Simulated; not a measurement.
# O3PbTi, r2SCAN: a self-consistent calculation at fixed positions

Program: an electronic-structure code (development build), plane waves with its own PAW datasets. The cell matches entry 1521255 of the Crystallography Open Database, at 1.021 times its volume per atom.

## Input

Lengths are in Å, energies in eV and positions fractional. Keys for the starting density, mixing and convergence are left out.

```yaml
crystal:
  lattice:
    - [3.93084225, 0.0, 0.0]
    - [0.0, 3.93084225, 0.0]
    - [0.0, 0.0, 4.16333578]
  atoms:
    - { symbol: O, position: [0.5, 0.0, 0.613] }
    - { symbol: O, position: [0.0, 0.5, 0.613] }
    - { symbol: O, position: [0.5, 0.5, 0.1339] }
    - { symbol: Pb, position: [0.0, 0.0, 0.0] }
    - { symbol: Ti, position: [0.5, 0.5, 0.5281] }
kpoints:
  mp_grid: { grid: [5, 5, 4], shift: [0.5, 0.5, 0.0] }
magnetization:
  spin_polarized: false
scf:
  occupations: { method: fermi_dirac, width: 0.0758 }
  lower_state_search: "off"
hamiltonian:
  pseudopotentials: { kind: paw }
  xc: r2scan
basis:
  ecutwfc: 500
```

## Result

- Free energy: -16135.6810 eV per cell, -3227.1362 eV per atom (its zero depends on the PAW datasets)
- Energy extrapolated to zero smearing: -16135.6810 eV per cell
- Valence electrons: 44
- k-points at the start of the run: 18
- Spin: not polarised

Electrons near each atom are the smooth valence density's integral over a sphere (radii in Å: O 0.95, Pb 1.40, Ti 1.40). The spheres may overlap, only waves up to 11 Å⁻¹ are summed, and the values aren't ionic charges.

| Atom | Electrons |
|---|---|
| O 1 | 5.73 |
| O 2 | 5.73 |
| O 3 | 5.82 |
| Pb 4 | 11.79 |
| Ti 5 | 12.36 |

Long-wave Fourier components of the smooth valence density, as its integral over the cell times exp(-iG·r), in electrons:

| h k l | d, Å | Re | Im |
|---|---|---|---|
| 0 0 1 | 4.163 | -3.52 | 4.43 |
| 0 1 0 | 3.931 | -4.33 | 0.00 |
| 1 0 0 | 3.931 | -4.33 | 0.00 |
| 0 1 1 | 2.858 | 11.0 | 2.04 |
| 0 1 -1 | 2.858 | 11.0 | -2.04 |
| 1 0 1 | 2.858 | 11.0 | 2.04 |
| 1 0 -1 | 2.858 | 11.0 | -2.04 |
| 1 1 0 | 2.780 | 9.29 | 0.00 |
| 1 -1 0 | 2.780 | 9.29 | 0.00 |
| 1 1 1 | 2.312 | 7.81 | -6.55 |
| 1 1 -1 | 2.312 | 7.81 | 6.55 |
| 1 -1 1 | 2.312 | 7.81 | -6.55 |
| 1 -1 -1 | 2.312 | 7.81 | 6.55 |
| 0 0 2 | 2.082 | 9.86 | -11.3 |

This state isn't known to be the ground state.
